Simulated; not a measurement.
# Gd2Sb2As2, HSE06: a self-consistent calculation at fixed positions

Program: an electronic-structure code (development build), plane waves with its own PAW datasets. The cell is a known structure type with other elements put in, at an estimated volume. It was generated, and needn't be a real material.

## Input

Lengths are in Å, energies in eV and positions fractional. Keys for the starting density, mixing and convergence are left out.

```yaml
crystal:
  lattice:
    - [4.31348682, 0.0, 0.0]
    - [0.0, 4.31348682, 0.0]
    - [0.0, 0.0, 8.79215774]
  atoms:
    - { symbol: Gd, position: [0.0, 0.5, 0.295], spin: 7.0 }
    - { symbol: Gd, position: [0.5, 0.0, 0.705], spin: 7.0 }
    - { symbol: Sb, position: [0.0, 0.0, 0.0], spin: 0.0 }
    - { symbol: Sb, position: [0.5, 0.5, 0.0], spin: 0.0 }
    - { symbol: As, position: [0.0, 0.5, 0.641], spin: 0.0 }
    - { symbol: As, position: [0.5, 0.0, 0.359], spin: 0.0 }
kpoints:
  mp_grid: { grid: [3, 3, 1], shift: [0, 0, 0] }
magnetization:
  spin_polarized: true
scf:
  occupations: { method: fermi_dirac }
  lower_state_search: full
hamiltonian:
  pseudopotentials: { kind: paw }
  xc: hse06
basis:
  ecutwfc: 420
```

## Result

The hybrid ran on the mesh above. Its free energy and density were then corrected to a 4×4×2 mesh, by adding the change that a PBE run showed between the two meshes.

- Free energy: -41366.6686 eV per cell, -6894.4448 eV per atom (its zero depends on the PAW datasets)
- Valence electrons: 96
- Spin: collinear
- Total spin moment of the cell: about -0.3 μB

Electrons near each atom are the smooth valence density's integral over a sphere (radii in Å: Gd 1.40, Sb 1.40, As 1.40). The spheres may overlap, only waves up to 11 Å⁻¹ are summed, and the values aren't ionic charges. The spin moments are the program's own, from other spheres that don't overlap.

| Atom | Electrons | Spin moment, μB |
|---|---|---|
| Gd 1 | 15.55 | -7.08 |
| Gd 2 | 15.55 | 7.06 |
| Sb 3 | 13.07 | -0.02 |
| Sb 4 | 13.07 | -0.02 |
| As 5 | 13.94 | -0.19 |
| As 6 | 13.94 | 0.05 |

Long-wave Fourier components of the smooth valence density, as its integral over the cell times exp(-iG·r), in electrons:

| h k l | d, Å | Re | Im |
|---|---|---|---|
| 0 0 1 | 8.792 | 0.52 | 0.00 |
| 0 0 2 | 4.396 | -4.78 | 0.00 |
| 0 1 1 | 3.873 | 0.00 | 5.80 |
| 0 1 -1 | 3.873 | 0.00 | -5.80 |
| 1 0 1 | 3.873 | 0.00 | -5.80 |
| 1 0 -1 | 3.873 | 0.00 | 5.80 |
| 0 1 2 | 3.079 | 0.00 | 8.80 |
| 0 1 -2 | 3.079 | 0.00 | -8.80 |
| 1 0 2 | 3.079 | 0.00 | -8.80 |
| 1 0 -2 | 3.079 | 0.00 | 8.80 |
| 1 1 0 | 3.050 | -23.2 | 0.00 |
| 1 -1 0 | 3.050 | -23.2 | 0.00 |
| 0 0 3 | 2.931 | 49.9 | 0.00 |
| 1 1 1 | 2.882 | 35.0 | 0.00 |

This state isn't known to be the ground state.
